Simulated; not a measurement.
# Ho8Sn4, PBE +U: a self-consistent calculation at fixed positions

Program: an electronic-structure code (development build), plane waves with its own PAW datasets. The cell is a known structure type with other elements put in, at an estimated volume. It was generated, and needn't be a real material.

## Input

Lengths are in Å, energies in eV and positions fractional. Keys for the starting density, mixing and convergence are left out.

```yaml
crystal:
  lattice:
    - [5.34409286, 0.0, 0.0]
    - [-5.34409286, 9.2562428, 0.0]
    - [0.0, 0.0, 6.69342829]
  atoms:
    - { symbol: Ho, position: [0.0, 0.0, 0.0], spin: 4.0 }
    - { symbol: Ho, position: [0.0, 0.5, 0.0], spin: -4.0 }
    - { symbol: Ho, position: [0.0, 0.0, 0.5], spin: 4.0 }
    - { symbol: Ho, position: [0.0, 0.5, 0.5], spin: -4.0 }
    - { symbol: Ho, position: [0.3333, 0.33335, 0.75], spin: 4.0 }
    - { symbol: Ho, position: [0.3333, 0.83335, 0.75], spin: -4.0 }
    - { symbol: Ho, position: [0.6666, 0.16665, 0.25], spin: 4.0 }
    - { symbol: Ho, position: [0.6666, 0.66665, 0.25], spin: -4.0 }
    - { symbol: Sn, position: [0.3333, 0.33335, 0.25] }
    - { symbol: Sn, position: [0.3333, 0.83335, 0.25] }
    - { symbol: Sn, position: [0.6666, 0.16665, 0.75] }
    - { symbol: Sn, position: [0.6666, 0.66665, 0.75] }
kpoints:
  mp_grid: { grid: [4, 2, 3], shift: [0.0, 0.0, 0.5] }
magnetization:
  spin_polarized: true
scf:
  occupations: { method: methfessel_paxton, width: 0.0651 }
hamiltonian:
  pseudopotentials: { kind: paw }
  xc: pbe
  hubbard:
    projectors: all-electron-ortho-atomic
    sites: [{ species: Ho, l: f, u: 5.65, j: 0.83 }]
basis:
  ecutwfc: 420
```

## Result

- Free energy: -114662.3753 eV per cell, -9555.1979 eV per atom (its zero depends on the PAW datasets)
- Energy extrapolated to zero smearing: -114662.3746 eV per cell
- Valence electrons: 224
- k-points at the start of the run: 14 (the crystal's symmetry wasn't imposed)
- Spin: collinear

Electrons near each atom are the smooth valence density's integral over a sphere (radii in Å: Ho 1.40, Sn 1.40). The spheres may overlap, only waves up to 11 Å⁻¹ are summed, and the values aren't ionic charges. The spin moments are the program's own, from other spheres that don't overlap.

| Atom | Electrons | Spin moment, μB |
|---|---|---|
| Ho 1 | 19.00 | 3.05 |
| Ho 2 | 19.00 | -3.05 |
| Ho 3 | 19.00 | 3.05 |
| Ho 4 | 19.00 | -3.05 |
| Ho 5 | 19.07 | 3.04 |
| Ho 6 | 19.07 | -3.04 |
| Ho 7 | 19.07 | 3.04 |
| Ho 8 | 19.07 | -3.04 |
| Sn 9 | 12.38 | 0.00 |
| Sn 10 | 12.38 | 0.00 |
| Sn 11 | 12.39 | -0.01 |
| Sn 12 | 12.39 | 0.01 |

Long-wave Fourier components of the smooth valence density, as its integral over the cell times exp(-iG·r), in electrons:

| h k l | d, Å | Re | Im |
|---|---|---|---|
| 0 2 0 | 4.628 | 12.0 | 0.00 |
| 1 0 0 | 4.628 | 12.0 | -0.02 |
| 1 -2 0 | 4.628 | 12.0 | -0.02 |
| 0 2 1 | 3.807 | -20.1 | 0.00 |
| 0 2 -1 | 3.807 | 20.1 | 0.00 |
| 1 0 1 | 3.807 | 20.1 | 0.01 |
| 1 0 -1 | 3.807 | -20.1 | -0.01 |
| 1 -2 1 | 3.807 | -20.1 | -0.01 |
| 1 -2 -1 | 3.807 | 20.1 | 0.01 |
| 0 0 2 | 3.347 | -36.0 | 0.00 |
| 0 2 2 | 2.712 | 91.1 | 0.00 |
| 0 2 -2 | 2.712 | 91.1 | 0.00 |
| 1 0 2 | 2.712 | 91.1 | 0.01 |
| 1 0 -2 | 2.712 | 91.1 | 0.01 |

This state isn't known to be the ground state. An open f shell has many self-consistent states, and a run often ends in a higher one.
